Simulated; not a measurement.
# Co4Ga3Er4, PBE: a self-consistent calculation at fixed positions

Program: an electronic-structure code (development build), plane waves with its own PAW datasets. The cell is a crystal's, with a point defect. It was generated, and needn't be a real material.

## Input

Lengths are in Å, energies in eV and positions fractional. Keys for the starting density, mixing and convergence are left out.

```yaml
crystal:
  lattice:
    - [7.101492, 0.001299, 0.021307]
    - [0.00081, 4.342846, -0.018574]
    - [0.021329, -0.029803, 7.200425]
  atoms:
    - { symbol: Co, position: [0.808074, 0.244883, 0.602959] }
    - { symbol: Co, position: [0.702601, 0.764661, 0.092515] }
    - { symbol: Co, position: [0.301449, 0.235817, 0.891986] }
    - { symbol: Co, position: [0.194702, 0.760314, 0.394609] }
    - { symbol: Ga, position: [0.178224, 0.247034, 0.570437] }
    - { symbol: Ga, position: [0.329071, 0.750283, 0.080241] }
    - { symbol: Ga, position: [0.849332, 0.756693, 0.426199] }
    - { symbol: Er, position: [0.003703, 0.245655, 0.181835] }
    - { symbol: Er, position: [0.478039, 0.74613, 0.683646] }
    - { symbol: Er, position: [0.502004, 0.239014, 0.31327] }
    - { symbol: Er, position: [0.998271, 0.761081, 0.8148] }
kpoints:
  mp_grid: { grid: [3, 4, 3], shift: [0.0, 0.0, 0.0] }
magnetization:
  spin_polarized: false
scf:
  occupations: { method: fermi_dirac }
  lower_state_search: "off"
hamiltonian:
  pseudopotentials: { kind: paw }
  xc: pbe
basis:
  ecutwfc: 420
```

## Result

- Free energy: -80199.5755 eV per cell, -7290.8705 eV per atom (its zero depends on the PAW datasets)
- Energy extrapolated to zero smearing: -80198.3559 eV per cell
- Valence electrons: 195
- k-points at the start of the run: 19
- Spin: not polarised

Electrons near each atom are the smooth valence density's integral over a sphere (radii in Å: Co 1.39, Ga 1.40, Er 1.40). The spheres may overlap, only waves up to 11 Å⁻¹ are summed, and the values aren't ionic charges.

| Atom | Electrons |
|---|---|
| Co 1 | 16.46 |
| Co 2 | 16.35 |
| Co 3 | 16.55 |
| Co 4 | 16.72 |
| Ga 5 | 12.23 |
| Ga 6 | 12.22 |
| Ga 7 | 12.19 |
| Er 8 | 20.02 |
| Er 9 | 20.00 |
| Er 10 | 20.00 |
| Er 11 | 20.03 |

Long-wave Fourier components of the smooth valence density, as its integral over the cell times exp(-iG·r), in electrons:

| h k l | d, Å | Re | Im |
|---|---|---|---|
| 0 0 1 | 7.200 | -10.3 | -4.98 |
| 1 0 0 | 7.101 | 8.11 | -14.4 |
| 1 0 1 | 5.071 | 4.03 | -4.23 |
| 1 0 -1 | 5.041 | -6.58 | -7.66 |
| 0 1 0 | 4.343 | 7.27 | 10.7 |
| 0 1 -1 | 3.733 | 13.9 | 10.3 |
| 1 1 0 | 3.706 | -5.89 | -3.26 |
| 0 1 1 | 3.705 | -12.3 | 8.09 |
| 1 -1 0 | 3.704 | 7.64 | 2.95 |
| 0 0 2 | 3.600 | -10.8 | -8.05 |
| 2 0 0 | 3.551 | 5.79 | 14.4 |
| 1 -1 1 | 3.308 | 16.4 | 10.4 |
| 1 1 -1 | 3.300 | -23.0 | -3.09 |
| 1 1 1 | 3.289 | -15.6 | -6.48 |

This state isn't known to be the ground state.
